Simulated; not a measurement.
# Pd6Mn2Br6Al2, PBE: a self-consistent calculation at fixed positions

Program: an electronic-structure code (development build), plane waves with its own PAW datasets. The cell is a stack of two films. It was generated, and needn't be a real material.

## Input

Lengths are in Å, energies in eV and positions fractional. Keys for the starting density, mixing and convergence are left out.

```yaml
crystal:
  lattice:
    - [3.793272, -0.016919, -0.014659]
    - [0.941778, 8.341129, -0.126935]
    - [-0.041173, -0.154492, 10.433404]
  atoms:
    - { symbol: Pd, position: [0.593848, 0.957699, 0.027647] }
    - { symbol: Pd, position: [0.138505, 0.892855, 0.195367] }
    - { symbol: Pd, position: [0.945815, 0.369708, 0.281076] }
    - { symbol: Pd, position: [0.390154, 0.414586, 0.108285] }
    - { symbol: Pd, position: [0.993986, 0.194006, 0.071177] }
    - { symbol: Pd, position: [0.776874, 0.650262, 0.169607] }
    - { symbol: Mn, position: [0.299536, 0.598469, 0.310128] }
    - { symbol: Mn, position: [0.504066, 0.121919, 0.248017] }
    - { symbol: Br, position: [0.323764, 0.883568, 0.506504] }
    - { symbol: Br, position: [0.805169, 0.870047, 0.796014] }
    - { symbol: Br, position: [0.792112, 0.205164, 0.605824] }
    - { symbol: Br, position: [0.298887, 0.209807, 0.908615] }
    - { symbol: Br, position: [0.809265, 0.548446, 0.399879] }
    - { symbol: Br, position: [0.33463, 0.544077, 0.723437] }
    - { symbol: Al, position: [0.347355, 0.376127, 0.524289] }
    - { symbol: Al, position: [0.846749, 0.372853, 0.801124] }
kpoints:
  mp_grid: { grid: [5, 2, 2], shift: [0.5, 0.0, 0.0] }
magnetization:
  spin_polarized: false
scf:
  occupations: { method: fermi_dirac }
  lower_state_search: "off"
hamiltonian:
  pseudopotentials: { kind: paw }
  xc: pbe
basis:
  ecutwfc: 420
```

## Result

- Free energy: -67399.0744 eV per cell, -4212.4422 eV per atom (its zero depends on the PAW datasets)
- Energy extrapolated to zero smearing: -67398.7472 eV per cell
- Valence electrons: 186
- k-points at the start of the run: 12
- Spin: not polarised

Electrons near each atom are the smooth valence density's integral over a sphere (radii in Å: Pd 1.40, Mn 1.40, Br 1.40, Al 1.40). The spheres may overlap, only waves up to 11 Å⁻¹ are summed, and the values aren't ionic charges.

| Atom | Electrons |
|---|---|
| Pd 1 | 17.26 |
| Pd 2 | 17.24 |
| Pd 3 | 18.09 |
| Pd 4 | 17.41 |
| Pd 5 | 17.84 |
| Pd 6 | 17.42 |
| Mn 7 | 15.29 |
| Mn 8 | 14.14 |
| Br 9 | 5.95 |
| Br 10 | 6.03 |
| Br 11 | 6.20 |
| Br 12 | 6.72 |
| Br 13 | 7.58 |
| Br 14 | 6.16 |
| Al 15 | 2.15 |
| Al 16 | 2.14 |

Long-wave Fourier components of the smooth valence density, as its integral over the cell times exp(-iG·r), in electrons:

| h k l | d, Å | Re | Im |
|---|---|---|---|
| 0 0 1 | 10.430 | 39.4 | -78.2 |
| 0 1 0 | 8.342 | -4.74 | -12.5 |
| 0 1 -1 | 6.611 | 19.4 | -24.4 |
| 0 1 1 | 6.423 | 17.9 | 2.85 |
| 0 0 2 | 5.215 | -28.4 | -34.9 |
| 0 1 -2 | 4.482 | 25.9 | -0.96 |
| 0 1 2 | 4.364 | 16.7 | -19.0 |
| 0 2 0 | 4.171 | 10.4 | 3.75 |
| 0 2 -1 | 3.913 | 5.79 | 13.2 |
| 0 2 1 | 3.834 | -3.86 | -0.59 |
| 1 0 0 | 3.771 | -0.83 | -3.53 |
| 1 1 0 | 3.584 | -6.20 | -1.29 |
| 1 0 -1 | 3.552 | 2.61 | 10.3 |
| 1 0 1 | 3.541 | -10.3 | -1.37 |

This state isn't known to be the ground state.
